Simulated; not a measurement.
# I2Sb4Zn2, r2SCAN +U: a self-consistent calculation at fixed positions

Program: an electronic-structure code (development build), plane waves with its own PAW datasets. The cell is a known structure type with other elements put in, at an estimated volume. It was generated, and needn't be a real material.

## Input

Lengths are in Å, energies in eV and positions fractional. Keys for the starting density, mixing and convergence are left out.

```yaml
crystal:
  lattice:
    - [0.0, 6.471233, 0.0]
    - [6.471233, 0.0, 0.0]
    - [3.235616, 3.235616, -6.471233]
  atoms:
    - { symbol: I, position: [0.5, 0.5, 0.0] }
    - { symbol: I, position: [0.25, 0.75, 0.5] }
    - { symbol: Sb, position: [0.375, 0.362, 0.75] }
    - { symbol: Sb, position: [0.638, 0.125, 0.25] }
    - { symbol: Sb, position: [0.875, 0.888, 0.75] }
    - { symbol: Sb, position: [0.112, 0.625, 0.25] }
    - { symbol: Zn, position: [0.0, 0.0, 0.0] }
    - { symbol: Zn, position: [0.75, 0.25, 0.5] }
kpoints:
  mp_grid: { grid: [3, 3, 3], shift: [0.0, 0.0, 0.0] }
magnetization:
  spin_polarized: false
scf:
  occupations: { method: cold, width: 0.015 }
  lower_state_search: "off"
hamiltonian:
  pseudopotentials: { kind: paw }
  xc: r2scan
  hubbard:
    projectors: all-electron-ortho-atomic
    sites: [{ species: Zn, l: d, u_eff: 9.79 }]
basis:
  ecutwfc: 500
```

## Result

- Free energy: -47697.9370 eV per cell, -5962.2421 eV per atom (its zero depends on the PAW datasets)
- Energy extrapolated to zero smearing: -47697.9366 eV per cell
- Valence electrons: 118
- k-points at the start of the run: 6
- Spin: not polarised

Electrons near each atom are the smooth valence density's integral over a sphere (radii in Å: I 1.40, Sb 1.40, Zn 1.40). The spheres may overlap, only waves up to 11 Å⁻¹ are summed, and the values aren't ionic charges.

| Atom | Electrons |
|---|---|
| I 1 | 15.07 |
| I 2 | 15.07 |
| Sb 3 | 13.09 |
| Sb 4 | 13.09 |
| Sb 5 | 13.09 |
| Sb 6 | 13.09 |
| Zn 7 | 11.13 |
| Zn 8 | 11.13 |

Eigenvalues of the Hubbard occupation matrices (for one spin):

- Zn 7 3d: 1.00 1.00 1.00 1.00 1.00
- Zn 8 3d: 1.00 1.00 1.00 1.00 1.00

Long-wave Fourier components of the smooth valence density, as its integral over the cell times exp(-iG·r), in electrons:

| h k l | d, Å | Re | Im |
|---|---|---|---|
| 0 1 0 | 5.788 | -2.16 | 2.16 |
| 0 1 1 | 5.788 | -2.16 | -2.16 |
| 1 0 0 | 5.788 | -2.16 | -2.16 |
| 1 0 1 | 5.788 | -2.16 | 2.16 |
| 1 1 2 | 3.736 | 42.3 | -41.3 |
| 1 -1 -1 | 3.736 | 42.3 | -41.3 |
| 1 1 0 | 3.736 | 42.3 | 41.3 |
| 1 -1 1 | 3.736 | 42.3 | 41.3 |
| 0 1 2 | 3.590 | -3.35 | 3.35 |
| 1 0 2 | 3.590 | -3.35 | -3.35 |
| 1 0 -1 | 3.590 | -3.35 | 3.35 |
| 0 1 -1 | 3.590 | -3.35 | -3.35 |
| 0 0 2 | 3.236 | 1.28 | 0.00 |
| 0 2 1 | 3.236 | 1.52 | 0.00 |

This state isn't known to be the ground state.
